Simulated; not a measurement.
# SrS6, PBE: a self-consistent calculation at fixed positions

Program: an electronic-structure code (development build), plane waves with its own PAW datasets. The system is an isolated atom, molecule or cluster in a periodic box.

## Input

Lengths are in Å, energies in eV and positions fractional. Keys for the starting density, mixing and convergence are left out.

```yaml
crystal:
  lattice:
    - [12.785599, 0.0, 0.0]
    - [0.0, 12.785599, 0.0]
    - [0.0, 0.0, 12.785599]
  atoms:
    - { symbol: Sr, position: [0.5, 0.5, 0.5] }
    - { symbol: S, position: [0.721129406, 0.5, 0.5] }
    - { symbol: S, position: [0.5, 0.721129406, 0.5] }
    - { symbol: S, position: [0.278870594, 0.5, 0.5] }
    - { symbol: S, position: [0.5, 0.278870594, 0.5] }
    - { symbol: S, position: [0.5, 0.5, 0.721129406] }
    - { symbol: S, position: [0.5, 0.5, 0.278870594] }
kpoints:
  mp_grid: { grid: [1, 1, 1], shift: [0.0, 0.0, 0.0] }
magnetization:
  spin_polarized: false
scf:
  occupations: { method: fermi_dirac, width: 0.0269 }
  lower_state_search: "off"
hamiltonian:
  pseudopotentials: { kind: paw }
  xc: pbe
basis:
  ecutwfc: 420
```

## Result

- Free energy: -8943.8489 eV per cell, -1277.6927 eV per atom (its zero depends on the PAW datasets)
- Energy extrapolated to zero smearing: -8943.7934 eV per cell
- Valence electrons: 46
- k-points at the start of the run: 1
- Spin: not polarised

Electrons near each atom are the smooth valence density's integral over a sphere (radii in Å: Sr 1.40, S 1.32). The spheres may overlap, only waves up to 11 Å⁻¹ are summed, and the values aren't ionic charges.

| Atom | Electrons |
|---|---|
| Sr 1 | 8.17 |
| S 2 | 4.80 |
| S 3 | 4.80 |
| S 4 | 4.80 |
| S 5 | 4.80 |
| S 6 | 4.80 |
| S 7 | 4.80 |

Long-wave Fourier components of the smooth valence density, as its integral over the cell times exp(-iG·r), in electrons:

| h k l | d, Å | Re | Im |
|---|---|---|---|
| 0 0 1 | 12.786 | -34.3 | 0.00 |
| 0 1 0 | 12.786 | -34.3 | 0.00 |
| 1 0 0 | 12.786 | -34.3 | 0.00 |
| 0 1 1 | 9.041 | 23.7 | 0.00 |
| 0 1 -1 | 9.041 | 23.7 | 0.00 |
| 1 0 1 | 9.041 | 23.7 | 0.00 |
| 1 0 -1 | 9.041 | 23.7 | 0.00 |
| 1 1 0 | 9.041 | 23.7 | 0.00 |
| 1 -1 0 | 9.041 | 23.7 | 0.00 |
| 1 1 1 | 7.382 | -14.1 | 0.00 |
| 1 1 -1 | 7.382 | -14.1 | 0.00 |
| 1 -1 1 | 7.382 | -14.1 | 0.00 |
| 1 -1 -1 | 7.382 | -14.1 | 0.00 |
| 0 0 2 | 6.393 | 18.5 | 0.00 |

This state isn't known to be the ground state.
